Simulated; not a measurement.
# NaHF2, a composed functional: a self-consistent calculation at fixed positions

Program: an electronic-structure code (development build), plane waves with its own PAW datasets. The cell is strained, with displaced atoms. It was generated, and needn't be a real material.

## Input

Lengths are in Å, energies in eV and positions fractional. Keys for the starting density, mixing and convergence are left out.

```yaml
crystal:
  lattice:
    - [1.173488, -3.227988, -0.000505]
    - [-3.5e-05, 1.827682, -2.885659]
    - [3.812064, 3.21958, -0.004718]
  atoms:
    - { symbol: Na, position: [0.984426, 0.990089, 0.001826] }
    - { symbol: H, position: [0.502039, 0.501578, 0.507829] }
    - { symbol: F, position: [0.421547, 0.603808, 0.229591] }
    - { symbol: F, position: [0.618011, 0.425914, 0.776536] }
kpoints:
  mp_grid: { grid: [6, 6, 4], shift: [0.5, 0.5, 0.0] }
magnetization:
  spin_polarized: false
scf:
  occupations: { method: fermi_dirac }
  lower_state_search: "off"
hamiltonian:
  pseudopotentials: { kind: paw }
  xc: { exchange: r2scan, correlation: pbe }
basis:
  ecutwfc: 500
```

## Result

- Free energy: -3127.4383 eV per cell, -781.8596 eV per atom (its zero depends on the PAW datasets)
- Energy extrapolated to zero smearing: -3127.4383 eV per cell
- Valence electrons: 24
- k-points at the start of the run: 72
- Spin: not polarised

Electrons near each atom are the smooth valence density's integral over a sphere (radii in Å: Na 1.40, H 0.66, F 0.96). The spheres may overlap, only waves up to 11 Å⁻¹ are summed, and the values aren't ionic charges.

| Atom | Electrons |
|---|---|
| Na 1 | 8.55 |
| H 2 | 0.65 |
| F 3 | 6.78 |
| F 4 | 6.79 |

Long-wave Fourier components of the smooth valence density, as its integral over the cell times exp(-iG·r), in electrons:

| h k l | d, Å | Re | Im |
|---|---|---|---|
| 0 0 1 | 4.576 | 8.91 | -0.11 |
| 1 -1 -1 | 2.903 | -3.17 | 0.41 |
| 1 0 0 | 2.902 | -2.68 | 1.75 |
| 0 1 0 | 2.885 | -3.02 | 1.28 |
| 1 0 -1 | 2.725 | 11.5 | 0.20 |
| 1 -1 0 | 2.723 | 10.9 | 0.10 |
| 0 1 1 | 2.715 | 11.0 | -0.17 |
| 0 0 2 | 2.288 | -2.67 | 0.18 |
| 1 -1 -2 | 2.248 | 0.38 | 0.33 |
| 1 0 1 | 2.245 | -0.08 | 1.37 |
| 0 1 -1 | 2.236 | 0.28 | 0.87 |
| 1 0 -2 | 2.016 | 12.8 | -0.04 |
| 1 -1 1 | 2.013 | 13.0 | -0.24 |
| 0 1 2 | 2.013 | 12.9 | -0.78 |

This state isn't known to be the ground state.
